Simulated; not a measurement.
# H5FeMn2, PBE: a self-consistent calculation at fixed positions

Program: an electronic-structure code (development build), plane waves with its own PAW datasets. The cell is a crystal's, with a point defect. It was generated, and needn't be a real material.

## Input

Lengths are in Å, energies in eV and positions fractional. Keys for the starting density, mixing and convergence are left out.

```yaml
crystal:
  lattice:
    - [0.001187, 3.183239, 3.175896]
    - [3.180629, 0.004773, 3.17231]
    - [3.183453, 3.182477, 0.001948]
  atoms:
    - { symbol: H, position: [0.236552, 0.762023, 0.259021] }
    - { symbol: H, position: [0.23697, 0.777756, 0.752711] }
    - { symbol: H, position: [0.714788, 0.238846, 0.748751] }
    - { symbol: H, position: [0.238145, 0.258764, 0.784232] }
    - { symbol: H, position: [0.756586, 0.765922, 0.255711] }
    - { symbol: Fe, position: [0.018925, 0.985755, 0.983534], spin: 4.0 }
    - { symbol: Mn, position: [0.296133, 0.287342, 0.214513], spin: 4.5 }
    - { symbol: Mn, position: [0.746273, 0.751812, 0.758507], spin: 4.5 }
kpoints:
  mp_grid: { grid: [5, 5, 5], shift: [0.0, 0.5, 0.0] }
magnetization:
  spin_polarized: true
scf:
  occupations: { method: fermi_dirac, width: 0.0895 }
hamiltonian:
  pseudopotentials: { kind: paw }
  xc: pbe
total_charge: 1
basis:
  ecutwfc: 420
```

## Result

- Free energy: -12366.0084 eV per cell, -1545.7511 eV per atom (its zero depends on the PAW datasets)
- Energy extrapolated to zero smearing: -12365.9665 eV per cell
- Valence electrons: 50
- k-points at the start of the run: 63
- Spin: collinear
- Total spin moment of the cell: about 0.1 μB

Electrons near each atom are the smooth valence density's integral over a sphere (radii in Å: H 0.66, Fe 1.40, Mn 1.40). The spheres may overlap, only waves up to 11 Å⁻¹ are summed, and the values aren't ionic charges. The spin moments are the program's own, from other spheres that don't overlap.

| Atom | Electrons | Spin moment, μB |
|---|---|---|
| H 1 | 0.66 | 0.00 |
| H 2 | 0.75 | 0.00 |
| H 3 | 0.62 | 0.00 |
| H 4 | 0.66 | 0.00 |
| H 5 | 0.67 | 0.00 |
| Fe 6 | 16.61 | 0.03 |
| Mn 7 | 13.87 | -3.51 |
| Mn 8 | 13.83 | 3.61 |

Long-wave Fourier components of the smooth valence density, as its integral over the cell times exp(-iG·r), in electrons:

| h k l | d, Å | Re | Im |
|---|---|---|---|
| 1 1 1 | 3.673 | 15.4 | 1.22 |
| 1 0 0 | 3.671 | 9.09 | -1.85 |
| 0 0 1 | 3.670 | 15.9 | 2.37 |
| 0 1 0 | 3.666 | 10.4 | 2.27 |
| 0 1 1 | 3.181 | -7.52 | 3.01 |
| 1 0 1 | 3.180 | -8.74 | 0.55 |
| 1 1 0 | 3.173 | -7.37 | 5.11 |
| 1 1 2 | 2.251 | 25.4 | -0.07 |
| 2 1 1 | 2.248 | 23.1 | -5.37 |
| 1 -1 0 | 2.248 | 25.3 | -2.37 |
| 1 0 -1 | 2.247 | 24.2 | -5.62 |
| 1 2 1 | 2.246 | 24.2 | -2.58 |
| 0 1 -1 | 2.244 | 23.6 | -3.61 |
| 2 1 2 | 1.919 | 5.97 | 1.40 |

This state isn't known to be the ground state.
